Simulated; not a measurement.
# S4Cl4Nb2, PBE: a self-consistent calculation at fixed positions

Program: an electronic-structure code (development build), plane waves with its own PAW datasets. The cell is a known structure type with other elements put in, then strained and with its atoms displaced. It was generated, and needn't be a real material.

## Input

Lengths are in Å, energies in eV and positions fractional. Keys for the starting density, mixing and convergence are left out.

```yaml
crystal:
  lattice:
    - [3.29819, 5.224342, -0.033481]
    - [-3.227074, 5.219145, -0.006353]
    - [-0.103197, -2.894427, 6.348581]
  atoms:
    - { symbol: S, position: [0.037587, 0.749343, 0.134402] }
    - { symbol: S, position: [0.966136, 0.255859, 0.863997] }
    - { symbol: Cl, position: [0.653447, 0.594072, 0.23869] }
    - { symbol: Cl, position: [0.355352, 0.424045, 0.778933] }
    - { symbol: S, position: [0.096632, 0.071883, 0.329426] }
    - { symbol: S, position: [0.921877, 0.916257, 0.673577] }
    - { symbol: Nb, position: [0.258595, 0.86753, 0.001386] }
    - { symbol: Nb, position: [0.738357, 0.131294, 0.996579] }
    - { symbol: Cl, position: [0.525526, 0.831391, 0.775865] }
    - { symbol: Cl, position: [0.471233, 0.175565, 0.222324] }
kpoints:
  mp_grid: { grid: [4, 4, 3], shift: [0.0, 0.5, 0.5] }
magnetization:
  spin_polarized: false
scf:
  occupations: { method: fermi_dirac }
  lower_state_search: "off"
hamiltonian:
  pseudopotentials: { kind: paw }
  xc: pbe
basis:
  ecutwfc: 420
```

## Result

- Free energy: -17040.5605 eV per cell, -1704.0561 eV per atom (its zero depends on the PAW datasets)
- Energy extrapolated to zero smearing: -17040.5587 eV per cell
- Valence electrons: 78
- k-points at the start of the run: 24
- Spin: not polarised

Electrons near each atom are the smooth valence density's integral over a sphere (radii in Å: S 1.32, Cl 1.28, Nb 1.40). The spheres may overlap, only waves up to 11 Å⁻¹ are summed, and the values aren't ionic charges.

| Atom | Electrons |
|---|---|
| S 1 | 5.55 |
| S 2 | 5.45 |
| Cl 3 | 6.22 |
| Cl 4 | 6.26 |
| S 5 | 5.41 |
| S 6 | 5.39 |
| Nb 7 | 11.51 |
| Nb 8 | 11.42 |
| Cl 9 | 6.28 |
| Cl 10 | 6.27 |

Long-wave Fourier components of the smooth valence density, as the integral over the cell of the density times exp(-iG·r), in electrons:

| h k l | d, Å | Re | Im |
|---|---|---|---|
| 0 0 1 | 6.337 | 27.2 | 0.12 |
| 0 1 0 | 5.376 | 17.4 | 0.80 |
| 1 0 0 | 5.375 | -2.38 | -0.49 |
| 1 1 -1 | 4.908 | 14.4 | 0.06 |
| 1 1 0 | 4.743 | 14.1 | 0.01 |
| 1 0 -1 | 4.726 | -2.63 | -0.43 |
| 0 1 -1 | 4.641 | 9.83 | -0.17 |
| 0 1 1 | 3.712 | 7.37 | -0.36 |
| 1 0 1 | 3.669 | -0.15 | -0.26 |
| 1 1 -2 | 3.364 | 2.60 | 0.21 |
| 1 -1 0 | 3.262 | -1.98 | -0.49 |
| 1 1 1 | 3.208 | 7.08 | 1.28 |
| 0 0 2 | 3.168 | -3.94 | 0.96 |
| 1 0 -2 | 3.090 | 5.17 | 0.40 |

This state isn't known to be the ground state.
